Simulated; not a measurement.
# Au4Pb2P4, PBE: a self-consistent calculation at fixed positions

Program: an electronic-structure code (development build), plane waves with its own PAW datasets. The cell is strained, with displaced atoms. It was generated, and needn't be a real material.

## Input

Lengths are in Å, energies in eV and positions fractional. Keys for the starting density, mixing and convergence are left out.

```yaml
crystal:
  lattice:
    - [3.326577, 0.013082, 0.013156]
    - [1.640305, -5.831245, -0.007226]
    - [-0.045604, -0.027237, -11.628203]
  atoms:
    - { symbol: Au, position: [0.22374, 0.553407, 0.747738] }
    - { symbol: Au, position: [0.776911, 0.453116, 0.253327] }
    - { symbol: Au, position: [0.007608, 0.999283, 0.001519] }
    - { symbol: Au, position: [0.996492, 0.004768, 0.496301] }
    - { symbol: Pb, position: [0.47775, 0.044812, 0.746789] }
    - { symbol: Pb, position: [0.514833, 0.951201, 0.252667] }
    - { symbol: P, position: [0.191114, 0.595975, 0.95686] }
    - { symbol: P, position: [0.793937, 0.393899, 0.453619] }
    - { symbol: P, position: [0.8039, 0.399618, 0.042442] }
    - { symbol: P, position: [0.212796, 0.589954, 0.550298] }
kpoints:
  mp_grid: { grid: [6, 3, 2], shift: [0.5, 0.5, 0.5] }
magnetization:
  spin_polarized: false
scf:
  occupations: { method: fermi_dirac }
  lower_state_search: "off"
hamiltonian:
  pseudopotentials: { kind: paw }
  xc: pbe
basis:
  ecutwfc: 420
```

## Result

- Free energy: -79434.2612 eV per cell, -7943.4261 eV per atom (its zero depends on the PAW datasets)
- Energy extrapolated to zero smearing: -79434.1994 eV per cell
- Valence electrons: 124
- k-points at the start of the run: 18
- Spin: not polarised

Electrons near each atom are the smooth valence density's integral over a sphere (radii in Å: Au 1.40, Pb 1.40, P 1.39). The spheres may overlap, only waves up to 11 Å⁻¹ are summed, and the values aren't ionic charges.

| Atom | Electrons |
|---|---|
| Au 1 | 17.92 |
| Au 2 | 17.88 |
| Au 3 | 17.86 |
| Au 4 | 17.87 |
| Pb 5 | 11.90 |
| Pb 6 | 11.91 |
| P 7 | 4.79 |
| P 8 | 4.83 |
| P 9 | 4.79 |
| P 10 | 4.76 |

Long-wave Fourier components of the smooth valence density, as its integral over the cell times exp(-iG·r), in electrons:

| h k l | d, Å | Re | Im |
|---|---|---|---|
| 0 0 1 | 11.628 | -1.04 | -0.47 |
| 0 1 0 | 5.838 | 11.4 | 0.10 |
| 0 0 2 | 5.814 | -10.4 | 0.47 |
| 0 1 1 | 5.227 | -5.69 | 0.40 |
| 0 1 -1 | 5.207 | 5.90 | 1.19 |
| 0 1 2 | 4.129 | 30.7 | -1.19 |
| 0 1 -2 | 4.110 | 30.0 | -1.76 |
| 0 0 3 | 3.876 | 2.95 | -1.24 |
| 0 1 3 | 3.236 | -1.00 | -1.13 |
| 0 1 -3 | 3.222 | -0.30 | 2.12 |
| 1 0 0 | 3.206 | 15.5 | -0.69 |
| 1 1 0 | 3.192 | 15.1 | -1.20 |
| 1 0 -1 | 3.098 | -26.9 | -0.49 |
| 1 1 -1 | 3.083 | 28.2 | -0.34 |

This state isn't known to be the ground state.
